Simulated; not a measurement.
# WBa2HgO6, r2SCAN: a self-consistent calculation at fixed positions

Program: an electronic-structure code (development build), plane waves with its own PAW datasets. The cell is a known structure type with other elements put in, then strained and with its atoms displaced. It was generated, and needn't be a real material.

## Input

Lengths are in Å, energies in eV and positions fractional. Keys for the starting density, mixing and convergence are left out.

```yaml
crystal:
  lattice:
    - [-0.074955, 4.099721, 4.006666]
    - [4.210507, 0.008111, 3.9236]
    - [4.135782, 3.941929, 0.082837]
  atoms:
    - { symbol: W, position: [0.989788, 0.999016, 0.011693] }
    - { symbol: Ba, position: [0.245466, 0.257249, 0.246858] }
    - { symbol: Ba, position: [0.750867, 0.751539, 0.741411] }
    - { symbol: Hg, position: [0.502354, 0.507436, 0.491453] }
    - { symbol: O, position: [0.780733, 0.226466, 0.226423] }
    - { symbol: O, position: [0.222552, 0.779148, 0.218455] }
    - { symbol: O, position: [0.22531, 0.781345, 0.78394] }
    - { symbol: O, position: [0.775595, 0.226803, 0.782104] }
    - { symbol: O, position: [0.221463, 0.230732, 0.771432] }
    - { symbol: O, position: [0.774556, 0.774344, 0.22218] }
kpoints:
  mp_grid: { grid: [4, 4, 4], shift: [0.5, 0.0, 0.0] }
magnetization:
  spin_polarized: false
scf:
  occupations: { method: gaussian, width: 0.0158 }
  lower_state_search: "off"
hamiltonian:
  pseudopotentials: { kind: paw }
  xc: r2scan
basis:
  ecutwfc: 500
```

## Result

- Free energy: -39571.3241 eV per cell, -3957.1324 eV per atom (its zero depends on the PAW datasets)
- Energy extrapolated to zero smearing: -39571.3241 eV per cell
- Valence electrons: 90
- k-points at the start of the run: 32
- Spin: not polarised

Electrons near each atom are the smooth valence density's integral over a sphere (radii in Å: W 1.40, Ba 1.40, Hg 1.40, O 0.95). The spheres may overlap, only waves up to 11 Å⁻¹ are summed, and the values aren't ionic charges.

| Atom | Electrons |
|---|---|
| W 1 | 15.07 |
| Ba 2 | 7.41 |
| Ba 3 | 7.41 |
| Hg 4 | 18.77 |
| O 5 | 5.85 |
| O 6 | 5.92 |
| O 7 | 5.83 |
| O 8 | 5.90 |
| O 9 | 5.88 |
| O 10 | 5.98 |

Long-wave Fourier components of the smooth valence density, as its integral over the cell times exp(-iG·r), in electrons:

| h k l | d, Å | Re | Im |
|---|---|---|---|
| 1 0 0 | 4.793 | -0.25 | 0.83 |
| 1 1 1 | 4.682 | -0.02 | -0.08 |
| 0 1 0 | 4.656 | -1.05 | 0.68 |
| 0 0 1 | 4.548 | -0.43 | -1.55 |
| 0 1 1 | 4.208 | 25.1 | -0.24 |
| 1 0 1 | 4.012 | 25.0 | -0.25 |
| 1 1 0 | 3.921 | 24.6 | -0.67 |
| 1 -1 0 | 2.958 | 18.0 | 1.07 |
| 1 2 1 | 2.870 | 17.2 | -0.15 |
| 1 0 -1 | 2.867 | 17.2 | -0.02 |
| 2 1 1 | 2.865 | 17.3 | -0.67 |
| 1 1 2 | 2.853 | 17.3 | 1.74 |
| 0 1 -1 | 2.748 | 16.1 | -0.51 |
| 1 -1 -1 | 2.545 | -6.72 | 0.91 |

This state isn't known to be the ground state.
